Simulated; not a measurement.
# TmPd2Si2, a composed functional: a self-consistent calculation at fixed positions

Program: an electronic-structure code (development build), plane waves with its own PAW datasets. The cell matches entry 1538946 of the Crystallography Open Database, at 1.009 times its volume per atom.

## Input

Lengths are in Å, energies in eV and positions fractional. Keys for the starting density, mixing and convergence are left out.

```yaml
crystal:
  lattice:
    - [0.0, 4.110643, 0.0]
    - [4.110643, 0.0, 0.0]
    - [2.055321, 2.055321, -4.956244]
  atoms:
    - { symbol: Tm, position: [0.0, 0.0, 0.0] }
    - { symbol: Pd, position: [0.75, 0.25, 0.5] }
    - { symbol: Pd, position: [0.25, 0.75, 0.5] }
    - { symbol: Si, position: [0.375, 0.375, 0.25] }
    - { symbol: Si, position: [0.625, 0.625, 0.75] }
kpoints:
  mp_grid: { grid: [5, 5, 4], shift: [0.5, 0.5, 0.5] }
magnetization:
  spin_polarized: false
scf:
  occupations: { method: gaussian, width: 0.2019 }
  lower_state_search: "off"
hamiltonian:
  pseudopotentials: { kind: paw }
  xc: { exchange: { pbe: 0.42, rpbe: 0.58 }, correlation: pbesol }
basis:
  ecutwfc: 420
```

## Result

- Free energy: -28187.4235 eV per cell, -5637.4847 eV per atom (its zero depends on the PAW datasets)
- Energy extrapolated to zero smearing: -28187.2745 eV per cell
- Valence electrons: 67
- k-points at the start of the run: 30
- Spin: not polarised

Electrons near each atom are the smooth valence density's integral over a sphere (radii in Å: Tm 1.40, Pd 1.40, Si 1.40). The spheres may overlap, only waves up to 11 Å⁻¹ are summed, and the values aren't ionic charges.

| Atom | Electrons |
|---|---|
| Tm 1 | 20.86 |
| Pd 2 | 17.71 |
| Pd 3 | 17.71 |
| Si 4 | 3.79 |
| Si 5 | 3.79 |

Long-wave Fourier components of the smooth valence density, as its integral over the cell times exp(-iG·r), in electrons:

| h k l | d, Å | Re | Im |
|---|---|---|---|
| 0 0 1 | 4.956 | -10.8 | 0.00 |
| 0 1 1 | 3.797 | 15.2 | 0.00 |
| 1 0 1 | 3.797 | 15.2 | 0.00 |
| 0 1 0 | 3.797 | 15.2 | 0.00 |
| 1 0 0 | 3.797 | 15.2 | 0.00 |
| 1 1 1 | 2.907 | -5.30 | 0.00 |
| 1 -1 0 | 2.907 | -5.30 | 0.00 |
| 0 1 2 | 2.575 | 15.2 | 0.00 |
| 0 1 -1 | 2.575 | 15.2 | 0.00 |
| 1 0 2 | 2.575 | 15.2 | 0.00 |
| 1 0 -1 | 2.575 | 15.2 | 0.00 |
| 1 1 0 | 2.507 | 33.8 | 0.00 |
| 1 1 2 | 2.507 | 33.8 | 0.00 |
| 1 -1 1 | 2.507 | 33.8 | 0.00 |

This state isn't known to be the ground state.
